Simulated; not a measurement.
# CeRh3, a composed functional: a self-consistent calculation at fixed positions

Program: an electronic-structure code (development build), plane waves with its own PAW datasets. The cell is a known structure type with other elements put in, then strained and with its atoms displaced. It was generated, and needn't be a real material.

## Input

Lengths are in Å, energies in eV and positions fractional. Keys for the starting density, mixing and convergence are left out.

```yaml
crystal:
  lattice:
    - [4.131386, -0.012623, -0.028951]
    - [-0.012623, 4.068284, 0.001587]
    - [-0.028951, 0.001587, 4.118291]
  atoms:
    - { symbol: Ce, position: [0.001584, 0.005806, 0.999624] }
    - { symbol: Rh, position: [0.968716, 0.478821, 0.488659] }
    - { symbol: Rh, position: [0.483905, 0.9899, 0.527199] }
    - { symbol: Rh, position: [0.4811, 0.521208, 0.016988] }
kpoints:
  mp_grid: { grid: [3, 3, 3], shift: [0, 0, 0] }
magnetization:
  spin_polarized: false
scf:
  occupations: { method: fermi_dirac }
hamiltonian:
  pseudopotentials: { kind: paw }
  xc: { exchange: pbe, correlation: pbe, exx: { coeff: 0.151 } }
basis:
  ecutwfc: 420
```

## Result

The hybrid ran on the mesh above. Its free energy and density were then corrected to a 4×5×5 mesh, by adding the change that a PBE run showed between the two meshes.

- Free energy: -25790.0425 eV per cell, -6447.5106 eV per atom (its zero depends on the PAW datasets)
- Valence electrons: 63
- k-points at the start of the run: 14
- Spin: not polarised

Electrons near each atom are the smooth valence density's integral over a sphere (radii in Å: Ce 1.40, Rh 1.40). The spheres may overlap, only waves up to 11 Å⁻¹ are summed, and the values aren't ionic charges.

| Atom | Electrons |
|---|---|
| Ce 1 | 9.52 |
| Rh 2 | 16.27 |
| Rh 3 | 16.27 |
| Rh 4 | 16.28 |

Long-wave Fourier components of the smooth valence density, as its integral over the cell times exp(-iG·r), in electrons:

| h k l | d, Å | Re | Im |
|---|---|---|---|
| 1 0 0 | 4.131 | -6.34 | -0.41 |
| 0 0 1 | 4.118 | -6.10 | -0.08 |
| 0 1 0 | 4.068 | -6.06 | 0.58 |
| 1 0 -1 | 2.937 | -6.26 | -0.89 |
| 1 -1 0 | 2.908 | -6.51 | 1.67 |
| 1 0 1 | 2.896 | -5.85 | -3.66 |
| 0 1 1 | 2.895 | -6.07 | 5.59 |
| 0 1 -1 | 2.893 | -5.94 | -1.66 |
| 1 1 0 | 2.890 | -5.51 | -5.44 |
| 1 -1 -1 | 2.387 | 27.4 | 4.73 |
| 1 1 -1 | 2.376 | 27.1 | 5.60 |
| 1 -1 1 | 2.364 | 27.5 | 1.30 |
| 1 1 1 | 2.355 | 26.9 | 2.09 |
| 2 0 0 | 2.066 | 21.7 | 5.73 |

This state isn't known to be the ground state.
